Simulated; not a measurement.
# CrC2H6, a composed functional: a self-consistent calculation at fixed positions

Program: an electronic-structure code (development build), plane waves with its own PAW datasets. The system is an isolated atom, molecule or cluster in a periodic box.

## Input

Lengths are in Å, energies in eV and positions fractional. Keys for the starting density, mixing and convergence are left out.

```yaml
crystal:
  lattice:
    - [14.733293, 0.0, 0.0]
    - [0.0, 15.854015, 0.0]
    - [0.0, 0.0, 13.277517]
  atoms:
    - { symbol: Cr, position: [0.481455719, 0.516618854, 0.587686501], spin: 3 }
    - { symbol: C, position: [0.549859945, 0.40268005, 0.539061922] }
    - { symbol: H, position: [0.55788585, 0.41513104, 0.452858698] }
    - { symbol: H, position: [0.628426638, 0.405134152, 0.559184795] }
    - { symbol: H, position: [0.509912164, 0.345306801, 0.54400642] }
    - { symbol: C, position: [0.443950553, 0.59711769, 0.475398718] }
    - { symbol: H, position: [0.471798055, 0.583470961, 0.412313499] }
    - { symbol: H, position: [0.371573362, 0.608613255, 0.464845606] }
    - { symbol: H, position: [0.475925454, 0.654693199, 0.490214502] }
kpoints:
  mp_grid: { grid: [1, 1, 1], shift: [0.0, 0.0, 0.0] }
magnetization:
  spin_polarized: true
scf:
  occupations: { method: cold, width: 0.1007 }
hamiltonian:
  pseudopotentials: { kind: paw }
  xc: { exchange: r2scan, correlation: pbe }
total_charge: 1
basis:
  ecutwfc: 500
```

## Result

- Free energy: -3973.0160 eV per cell, -441.4462 eV per atom (its zero depends on the PAW datasets)
- Energy extrapolated to zero smearing: -3973.0160 eV per cell
- Valence electrons: 27
- k-points at the start of the run: 1
- Spin: collinear
- Total spin moment of the cell: about 3.0 μB

Electrons near each atom are the smooth valence density's integral over a sphere (radii in Å: Cr 1.40, C 1.06, H 0.66). The spheres may overlap, only waves up to 11 Å⁻¹ are summed, and the values aren't ionic charges. The spin moments are the program's own, from other spheres that don't overlap.

| Atom | Electrons | Spin moment, μB |
|---|---|---|
| Cr 1 | 12.84 | 2.96 |
| C 2 | 4.19 | -0.08 |
| H 3 | 0.78 | 0.00 |
| H 4 | 0.75 | 0.00 |
| H 5 | 0.86 | 0.00 |
| C 6 | 4.64 | -0.04 |
| H 7 | 1.06 | 0.00 |
| H 8 | 0.86 | 0.00 |
| H 9 | 0.93 | 0.00 |

Long-wave Fourier components of the smooth valence density, as its integral over the cell times exp(-iG·r), in electrons:

| h k l | d, Å | Re | Im |
|---|---|---|---|
| 0 1 0 | 15.854 | -23.6 | 1.40 |
| 1 0 0 | 14.733 | -25.4 | -1.57 |
| 0 0 1 | 13.277 | -24.1 | 6.60 |
| 1 1 0 | 10.793 | 25.2 | 0.13 |
| 1 -1 0 | 10.793 | 19.5 | 2.80 |
| 0 1 1 | 10.179 | 21.9 | -7.65 |
| 0 1 -1 | 10.179 | 20.1 | 5.15 |
| 1 0 1 | 9.863 | 22.5 | -5.05 |
| 1 0 -1 | 9.863 | 22.8 | 7.82 |
| 1 1 1 | 8.375 | -23.2 | 6.27 |
| 1 1 -1 | 8.375 | -21.6 | -6.46 |
| 1 -1 1 | 8.375 | -16.4 | 3.68 |
| 1 -1 -1 | 8.375 | -17.8 | -8.59 |
| 0 2 0 | 7.927 | 15.6 | -2.60 |

This state isn't known to be the ground state.
